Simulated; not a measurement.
# DyAg2In, a composed functional: a self-consistent calculation at fixed positions

Program: an electronic-structure code (development build), plane waves with its own PAW datasets. The cell matches entry 1509789 of the Crystallography Open Database, at 0.976 times its volume per atom.

## Input

Lengths are in Å, energies in eV and positions fractional. Keys for the starting density, mixing and convergence are left out.

```yaml
crystal:
  lattice:
    - [0.0, 3.407299, 3.407299]
    - [3.407299, 0.0, 3.407299]
    - [3.407299, 3.407299, 0.0]
  atoms:
    - { symbol: Dy, position: [0.0, 0.0, 0.0] }
    - { symbol: Ag, position: [0.25, 0.25, 0.25] }
    - { symbol: Ag, position: [0.75, 0.75, 0.75] }
    - { symbol: In, position: [0.5, 0.5, 0.5] }
kpoints:
  mp_grid: { grid: [3, 3, 3], shift: [0, 0, 0] }
magnetization:
  spin_polarized: false
scf:
  occupations: { method: fermi_dirac }
hamiltonian:
  pseudopotentials: { kind: paw }
  xc: { preset: r2scan0, exx: 0.092 }
basis:
  ecutwfc: 500
```

## Result

The hybrid ran on the mesh above. Its free energy and density were then corrected to a 5×5×5 mesh, by adding the change that an r2SCAN run showed between the two meshes.

- Free energy: -31431.5597 eV per cell, -7857.8899 eV per atom (its zero depends on the PAW datasets)
- Valence electrons: 71
- Spin: not polarised

Electrons near each atom are the smooth valence density's integral over a sphere (radii in Å: Dy 1.40, Ag 1.40, In 1.40). The spheres may overlap, only waves up to 11 Å⁻¹ are summed, and the values aren't ionic charges.

| Atom | Electrons |
|---|---|
| Dy 1 | 17.93 |
| Ag 2 | 18.21 |
| Ag 3 | 18.21 |
| In 4 | 11.56 |

Long-wave Fourier components of the smooth valence density, as its integral over the cell times exp(-iG·r), in electrons:

| h k l | d, Å | Re | Im |
|---|---|---|---|
| 0 0 1 | 3.934 | 5.57 | 0.00 |
| 0 1 0 | 3.934 | 5.57 | 0.00 |
| 1 0 0 | 3.934 | 5.57 | 0.00 |
| 1 1 1 | 3.934 | 5.57 | 0.00 |
| 0 1 1 | 3.407 | -5.43 | 0.00 |
| 1 0 1 | 3.407 | -5.40 | 0.00 |
| 1 1 0 | 3.407 | -5.38 | 0.00 |
| 0 1 -1 | 2.409 | 37.4 | 0.00 |
| 1 0 -1 | 2.409 | 37.4 | 0.00 |
| 1 1 2 | 2.409 | 37.4 | 0.00 |
| 1 2 1 | 2.409 | 37.4 | 0.00 |
| 1 -1 0 | 2.409 | 37.4 | 0.00 |
| 2 1 1 | 2.409 | 37.4 | 0.00 |
| 0 1 2 | 2.055 | 4.01 | 0.00 |

This state isn't known to be the ground state.
